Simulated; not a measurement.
# Yb4Mg4Pd4, r2SCAN: a self-consistent calculation at fixed positions

Program: an electronic-structure code (development build), plane waves with its own PAW datasets. The cell is strained, with displaced atoms. It was generated, and needn't be a real material.

## Input

Lengths are in Å, energies in eV and positions fractional. Keys for the starting density, mixing and convergence are left out.

```yaml
crystal:
  lattice:
    - [7.315999, 0.057113, 0.049429]
    - [0.033223, 4.234302, 0.009356]
    - [0.057636, 0.018755, 8.499377]
  atoms:
    - { symbol: Yb, position: [0.032987, 0.248684, 0.66251] }
    - { symbol: Yb, position: [0.460027, 0.769872, 0.177282] }
    - { symbol: Yb, position: [0.537732, 0.257246, 0.831317] }
    - { symbol: Yb, position: [0.974755, 0.745995, 0.334233] }
    - { symbol: Mg, position: [0.125056, 0.258005, 0.060614] }
    - { symbol: Mg, position: [0.368611, 0.759584, 0.568168] }
    - { symbol: Mg, position: [0.633131, 0.272303, 0.438725] }
    - { symbol: Mg, position: [0.865129, 0.752444, 0.933398] }
    - { symbol: Pd, position: [0.269714, 0.255687, 0.3687] }
    - { symbol: Pd, position: [0.238043, 0.763705, 0.870163] }
    - { symbol: Pd, position: [0.761674, 0.241241, 0.11885] }
    - { symbol: Pd, position: [0.726551, 0.733388, 0.622215] }
kpoints:
  mp_grid: { grid: [3, 4, 2], shift: [0.5, 0.0, 0.0] }
magnetization:
  spin_polarized: false
scf:
  occupations: { method: fermi_dirac }
  lower_state_search: standard
hamiltonian:
  pseudopotentials: { kind: paw }
  xc: r2scan
basis:
  ecutwfc: 500
```

## Result

- Free energy: -90879.9958 eV per cell, -7573.3330 eV per atom (its zero depends on the PAW datasets)
- Energy extrapolated to zero smearing: -90879.7449 eV per cell
- Valence electrons: 208
- k-points at the start of the run: 14
- Spin: not polarised

Electrons near each atom are the smooth valence density's integral over a sphere (radii in Å: Yb 1.40, Mg 1.40, Pd 1.40). The spheres may overlap, only waves up to 11 Å⁻¹ are summed, and the values aren't ionic charges.

| Atom | Electrons |
|---|---|
| Yb 1 | 21.99 |
| Yb 2 | 22.00 |
| Yb 3 | 22.01 |
| Yb 4 | 21.99 |
| Mg 5 | 9.03 |
| Mg 6 | 9.07 |
| Mg 7 | 9.06 |
| Mg 8 | 9.04 |
| Pd 9 | 17.37 |
| Pd 10 | 17.34 |
| Pd 11 | 17.35 |
| Pd 12 | 17.38 |

Long-wave Fourier components of the smooth valence density, as its integral over the cell times exp(-iG·r), in electrons:

| h k l | d, Å | Re | Im |
|---|---|---|---|
| 0 0 1 | 8.499 | -1.78 | 0.05 |
| 1 0 0 | 7.315 | -1.29 | -0.96 |
| 1 0 1 | 5.581 | -16.0 | 0.70 |
| 1 0 -1 | 5.508 | -11.0 | 1.17 |
| 0 0 2 | 4.249 | -18.1 | 0.73 |
| 0 1 0 | 4.234 | 0.28 | -0.16 |
| 0 1 1 | 3.796 | 17.2 | -3.61 |
| 0 1 -1 | 3.783 | -9.53 | -0.08 |
| 1 0 2 | 3.696 | 27.3 | 3.94 |
| 1 1 0 | 3.689 | 1.36 | -3.39 |
| 2 0 0 | 3.657 | 11.3 | -1.91 |
| 1 0 -2 | 3.653 | -20.3 | 5.14 |
| 1 -1 0 | 3.640 | -3.51 | -2.58 |
| 1 1 1 | 3.397 | 24.6 | 5.53 |

This state isn't known to be the ground state.
